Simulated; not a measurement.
# Se4Cu2O10, a composed functional: a self-consistent calculation at fixed positions

Program: an electronic-structure code (development build), plane waves with its own PAW datasets. The cell is a slab in vacuum. It was generated, and needn't be a real material.

## Input

Lengths are in Å, energies in eV and positions fractional. Keys for the starting density, mixing and convergence are left out.

```yaml
crystal:
  lattice:
    - [6.437854, 0.0, 0.0]
    - [2.52892, 7.310634, 0.0]
    - [0.0, 0.0, 15.872816]
  atoms:
    - { symbol: Se, position: [0.032885, 0.243641, 0.202241] }
    - { symbol: Se, position: [0.576568, 0.366378, 0.139931] }
    - { symbol: Se, position: [0.611491, 0.863765, 0.101738] }
    - { symbol: Se, position: [0.097913, 0.719802, 0.173508] }
    - { symbol: Cu, position: [0.984244, 0.504715, 0.020657], spin: 1.0 }
    - { symbol: Cu, position: [0.958274, 0.01465, 0.011407], spin: 1.0 }
    - { symbol: O, position: [0.877785, 0.289648, 0.107174] }
    - { symbol: O, position: [0.785717, 0.820887, 0.183377] }
    - { symbol: O, position: [0.943614, 0.419457, 0.253919] }
    - { symbol: O, position: [0.541287, 0.190031, 0.197935] }
    - { symbol: O, position: [0.726545, 0.672923, 0.045087] }
    - { symbol: O, position: [0.136035, 0.875412, 0.121646] }
    - { symbol: O, position: [0.931446, 0.094044, 0.259995] }
    - { symbol: O, position: [0.538331, 0.545978, 0.183174] }
    - { symbol: O, position: [0.67436, 0.997522, 0.039154] }
    - { symbol: O, position: [0.145622, 0.5616, 0.115911] }
kpoints:
  mp_grid: { grid: [3, 3, 1], shift: [0.0, 0.0, 0.0] }
magnetization:
  spin_polarized: true
scf:
  occupations: { method: fermi_dirac }
hamiltonian:
  pseudopotentials: { kind: paw }
  xc:
    exchange: { pbe: { weight: 1.0, kappa: 1.178, mu: 0.2222 } }
    correlation: { pbe: { weight: 1.0, beta: 0.0582 } }
basis:
  ecutwfc: 420
```

## Result

- Free energy: -40839.7776 eV per cell, -2552.4861 eV per atom (its zero depends on the PAW datasets)
- Energy extrapolated to zero smearing: -40839.6761 eV per cell
- Valence electrons: 162
- k-points at the start of the run: 5
- Spin: collinear
- Total spin moment of the cell: about -0.4 μB

Electrons near each atom are the smooth valence density's integral over a sphere (radii in Å: Se 1.40, Cu 1.40, O 0.95). The spheres may overlap, only waves up to 11 Å⁻¹ are summed, and the values aren't ionic charges. The spin moments are the program's own, from other spheres that don't overlap.

| Atom | Electrons | Spin moment, μB |
|---|---|---|
| Se 1 | 17.11 | -0.01 |
| Se 2 | 17.16 | -0.01 |
| Se 3 | 17.42 | 0.00 |
| Se 4 | 17.95 | 0.00 |
| Cu 5 | 18.67 | 0.18 |
| Cu 6 | 18.22 | 0.05 |
| O 7 | 5.74 | -0.07 |
| O 8 | 5.82 | 0.03 |
| O 9 | 5.89 | -0.03 |
| O 10 | 5.59 | -0.18 |
| O 11 | 5.85 | 0.06 |
| O 12 | 5.95 | 0.02 |
| O 13 | 5.53 | -0.33 |
| O 14 | 5.97 | -0.03 |
| O 15 | 5.92 | 0.01 |
| O 16 | 6.12 | 0.03 |

Long-wave Fourier components of the smooth valence density, as its integral over the cell times exp(-iG·r), in electrons:

| h k l | d, Å | Re | Im |
|---|---|---|---|
| 0 0 1 | 15.873 | 103 | -97.6 |
| 0 0 2 | 7.936 | 4.41 | -90.5 |
| 0 1 0 | 7.311 | -3.14 | 0.24 |
| 0 1 1 | 6.640 | -5.06 | 16.3 |
| 0 1 -1 | 6.640 | 6.19 | 3.06 |
| 1 0 0 | 6.084 | 44.6 | 29.5 |
| 1 0 1 | 5.681 | 39.7 | 4.34 |
| 1 0 -1 | 5.681 | 15.5 | 41.3 |
| 1 1 0 | 5.677 | 3.85 | 6.31 |
| 0 1 2 | 5.377 | 17.0 | 23.0 |
| 0 1 -2 | 5.377 | -0.48 | 9.66 |
| 1 1 1 | 5.346 | -1.02 | 0.73 |
| 1 1 -1 | 5.346 | -4.79 | 16.6 |
| 0 0 3 | 5.291 | -22.9 | -23.6 |

This state isn't known to be the ground state.
